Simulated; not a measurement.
# RbIO3, BLYP: a self-consistent calculation at fixed positions

Program: an electronic-structure code (development build), plane waves with its own PAW datasets. The cell is a known structure type with other elements put in, at an estimated volume. It was generated, and needn't be a real material.

## Input

Lengths are in Å, energies in eV and positions fractional. Keys for the starting density, mixing and convergence are left out.

```yaml
crystal:
  lattice:
    - [4.556424, 0.0, 0.0]
    - [0.0, 4.556424, 0.0]
    - [0.0, 0.0, 4.556424]
  atoms:
    - { symbol: Rb, position: [0.0, 0.0, 0.0] }
    - { symbol: I, position: [0.5, 0.5, 0.5] }
    - { symbol: O, position: [0.0, 0.0, 0.5] }
    - { symbol: O, position: [0.5, 0.0, 0.0] }
    - { symbol: O, position: [0.0, 0.5, 0.0] }
kpoints:
  mp_grid: { grid: [4, 4, 4], shift: [0.0, 0.0, 0.0] }
magnetization:
  spin_polarized: false
scf:
  occupations: { method: fermi_dirac }
  lower_state_search: "off"
hamiltonian:
  pseudopotentials: { kind: paw }
  xc: blyp
basis:
  ecutwfc: 420
```

## Result

- Free energy: -12504.8574 eV per cell, -2500.9715 eV per atom (its zero depends on the PAW datasets)
- Energy extrapolated to zero smearing: -12504.7128 eV per cell
- Valence electrons: 44
- k-points at the start of the run: 10
- Spin: not polarised

Electrons near each atom are the smooth valence density's integral over a sphere (radii in Å: Rb 1.40, I 1.40, O 0.95). The spheres may overlap, only waves up to 11 Å⁻¹ are summed, and the values aren't ionic charges.

| Atom | Electrons |
|---|---|
| Rb 1 | 7.77 |
| I 2 | 14.63 |
| O 3 | 5.32 |
| O 4 | 5.32 |
| O 5 | 5.32 |

Long-wave Fourier components of the smooth valence density, as the integral over the cell of the density times exp(-iG·r), in electrons:

| h k l | d, Å | Re | Im |
|---|---|---|---|
| 0 0 1 | 4.556 | -1.56 | 0.00 |
| 0 1 0 | 4.556 | -1.56 | 0.00 |
| 1 0 0 | 4.556 | -1.56 | 0.00 |
| 0 1 1 | 3.222 | 10.4 | 0.00 |
| 0 1 -1 | 3.222 | 10.4 | 0.00 |
| 1 0 1 | 3.222 | 10.4 | 0.00 |
| 1 0 -1 | 3.222 | 10.4 | 0.00 |
| 1 1 0 | 3.222 | 10.4 | 0.00 |
| 1 -1 0 | 3.222 | 10.4 | 0.00 |
| 1 1 1 | 2.631 | -17.3 | 0.00 |
| 1 1 -1 | 2.631 | -17.3 | 0.00 |
| 1 -1 1 | 2.631 | -17.3 | 0.00 |
| 1 -1 -1 | 2.631 | -17.3 | 0.00 |
| 0 0 2 | 2.278 | 20.5 | 0.00 |

This state isn't known to be the ground state.
